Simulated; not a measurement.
# Cs2Cl6Cr2, a composed functional: a self-consistent calculation at fixed positions

Program: an electronic-structure code (development build), plane waves with its own PAW datasets. The cell is a known structure type with other elements put in, at an estimated volume. It was generated, and needn't be a real material.

## Input

Lengths are in Å, energies in eV and positions fractional. Keys for the starting density, mixing and convergence are left out.

```yaml
crystal:
  lattice:
    - [3.63891389, 6.30278262, 0.0]
    - [-3.63891389, 6.30278262, 0.0]
    - [0.0, 0.0, 6.06652977]
  atoms:
    - { symbol: Cs, position: [0.3333, 0.3334, 0.75] }
    - { symbol: Cs, position: [0.6666, 0.6667, 0.25] }
    - { symbol: Cl, position: [0.15754, 0.15754, 0.25] }
    - { symbol: Cl, position: [0.84246, 0.31508, 0.75] }
    - { symbol: Cl, position: [0.68492, 0.15754, 0.25] }
    - { symbol: Cl, position: [0.84246, 0.84246, 0.75] }
    - { symbol: Cl, position: [0.15754, 0.68492, 0.25] }
    - { symbol: Cl, position: [0.31508, 0.84246, 0.75] }
    - { symbol: Cr, position: [0.0, 0.0, 0.0] }
    - { symbol: Cr, position: [0.0, 0.0, 0.5] }
kpoints:
  mp_grid: { grid: [3, 3, 3], shift: [0.0, 0.0, 0.5] }
magnetization:
  spin_polarized: false
scf:
  occupations: { method: methfessel_paxton, width: 0.036 }
  lower_state_search: "off"
hamiltonian:
  pseudopotentials: { kind: paw }
  xc: { exchange: r2scan, correlation: pbe }
basis:
  ecutwfc: 500
```

## Result

- Free energy: -24650.6152 eV per cell, -2465.0615 eV per atom (its zero depends on the PAW datasets)
- Energy extrapolated to zero smearing: -24650.6162 eV per cell
- Valence electrons: 88
- k-points at the start of the run: 8
- Spin: not polarised

Electrons near each atom are the smooth valence density's integral over a sphere (radii in Å: Cs 1.40, Cl 1.28, Cr 1.40). The spheres may overlap, only waves up to 11 Å⁻¹ are summed, and the values aren't ionic charges.

| Atom | Electrons |
|---|---|
| Cs 1 | 6.69 |
| Cs 2 | 6.69 |
| Cl 3 | 6.27 |
| Cl 4 | 6.27 |
| Cl 5 | 6.27 |
| Cl 6 | 6.27 |
| Cl 7 | 6.27 |
| Cl 8 | 6.27 |
| Cr 9 | 13.04 |
| Cr 10 | 13.04 |

Long-wave Fourier components of the smooth valence density, as its integral over the cell times exp(-iG·r), in electrons:

| h k l | d, Å | Re | Im |
|---|---|---|---|
| 1 0 0 | 6.303 | 26.7 | 0.00 |
| 0 1 0 | 6.303 | 26.7 | 0.00 |
| 1 1 0 | 6.303 | 26.7 | 0.00 |
| 0 1 1 | 4.371 | 1.16 | 0.00 |
| 0 1 -1 | 4.371 | -1.16 | 0.00 |
| 1 0 1 | 4.371 | 1.16 | 0.00 |
| 1 0 -1 | 4.371 | -1.16 | 0.00 |
| 1 1 1 | 4.371 | -1.16 | 0.00 |
| 1 1 -1 | 4.371 | 1.16 | 0.00 |
| 1 -1 0 | 3.639 | 20.3 | 0.01 |
| 2 1 0 | 3.639 | 20.3 | 0.00 |
| 1 2 0 | 3.639 | 20.3 | 0.00 |
| 2 0 0 | 3.151 | 4.78 | 0.00 |
| 0 2 0 | 3.151 | 4.78 | 0.00 |

This state isn't known to be the ground state.
